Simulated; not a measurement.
# Ba4As4Zn2, a composed functional: a self-consistent calculation at fixed positions

Program: an electronic-structure code (development build), plane waves with its own PAW datasets. The cell matches entry 4315625 of the Crystallography Open Database, at 1.022 times its volume per atom.

## Input

Lengths are in Å, energies in eV and positions fractional. Keys for the starting density, mixing and convergence are left out.

```yaml
crystal:
  lattice:
    - [0.0, 0.0, 6.589681]
    - [6.749361, -3.464595, 3.294841]
    - [6.749361, 3.464595, -3.294841]
  atoms:
    - { symbol: Ba, position: [0.30525, 0.05533, 0.66583] }
    - { symbol: Ba, position: [0.69475, 0.94467, 0.33417] }
    - { symbol: Ba, position: [0.19475, 0.66583, 0.05533] }
    - { symbol: Ba, position: [0.80525, 0.33417, 0.94467] }
    - { symbol: As, position: [0.2974, 0.81087, 0.40567] }
    - { symbol: As, position: [0.7026, 0.18913, 0.59433] }
    - { symbol: As, position: [0.2026, 0.40567, 0.81087] }
    - { symbol: As, position: [0.7974, 0.59433, 0.18913] }
    - { symbol: Zn, position: [0.25, 0.5, 0.5] }
    - { symbol: Zn, position: [0.75, 0.5, 0.5] }
kpoints:
  mp_grid: { grid: [4, 3, 3], shift: [0.0, 0.5, 0.5] }
magnetization:
  spin_polarized: false
scf:
  occupations: { method: fermi_dirac }
  lower_state_search: "off"
hamiltonian:
  pseudopotentials: { kind: paw }
  xc: { exchange: { pbe: 0.47, rpbe: 0.53 }, correlation: lyp }
basis:
  ecutwfc: 420
```

## Result

- Free energy: -49889.3550 eV per cell, -4988.9355 eV per atom (its zero depends on the PAW datasets)
- Energy extrapolated to zero smearing: -49889.3521 eV per cell
- Valence electrons: 124
- k-points at the start of the run: 14
- Spin: not polarised

Electrons near each atom are the smooth valence density's integral over a sphere (radii in Å: Ba 1.40, As 1.40, Zn 1.40). The spheres may overlap, only waves up to 11 Å⁻¹ are summed, and the values aren't ionic charges.

| Atom | Electrons |
|---|---|
| Ba 1 | 7.38 |
| Ba 2 | 7.38 |
| Ba 3 | 7.38 |
| Ba 4 | 7.38 |
| As 5 | 14.13 |
| As 6 | 14.13 |
| As 7 | 14.13 |
| As 8 | 14.13 |
| Zn 9 | 11.31 |
| Zn 10 | 11.31 |

Long-wave Fourier components of the smooth valence density, as the integral over the cell of the density times exp(-iG·r), in electrons:

| h k l | d, Å | Re | Im |
|---|---|---|---|
| 0 1 1 | 6.749 | 28.1 | 0.00 |
| 0 0 1 | 6.165 | -27.7 | 0.00 |
| 0 1 0 | 6.165 | -27.7 | 0.00 |
| 1 0 -2 | 3.898 | -25.5 | 0.00 |
| 1 2 0 | 3.898 | 25.5 | 0.00 |
| 1 -1 -1 | 3.898 | 25.5 | 0.00 |
| 1 1 1 | 3.898 | -25.5 | 0.00 |
| 0 1 2 | 3.774 | -18.1 | 0.00 |
| 0 2 1 | 3.774 | -18.1 | 0.00 |
| 0 1 -1 | 3.465 | -32.1 | 0.00 |
| 0 2 2 | 3.375 | -37.7 | 0.00 |
| 2 1 -1 | 3.295 | 41.7 | 0.00 |
| 0 0 2 | 3.082 | 11.9 | 0.00 |
| 0 2 0 | 3.082 | 11.9 | 0.00 |

This state isn't known to be the ground state.
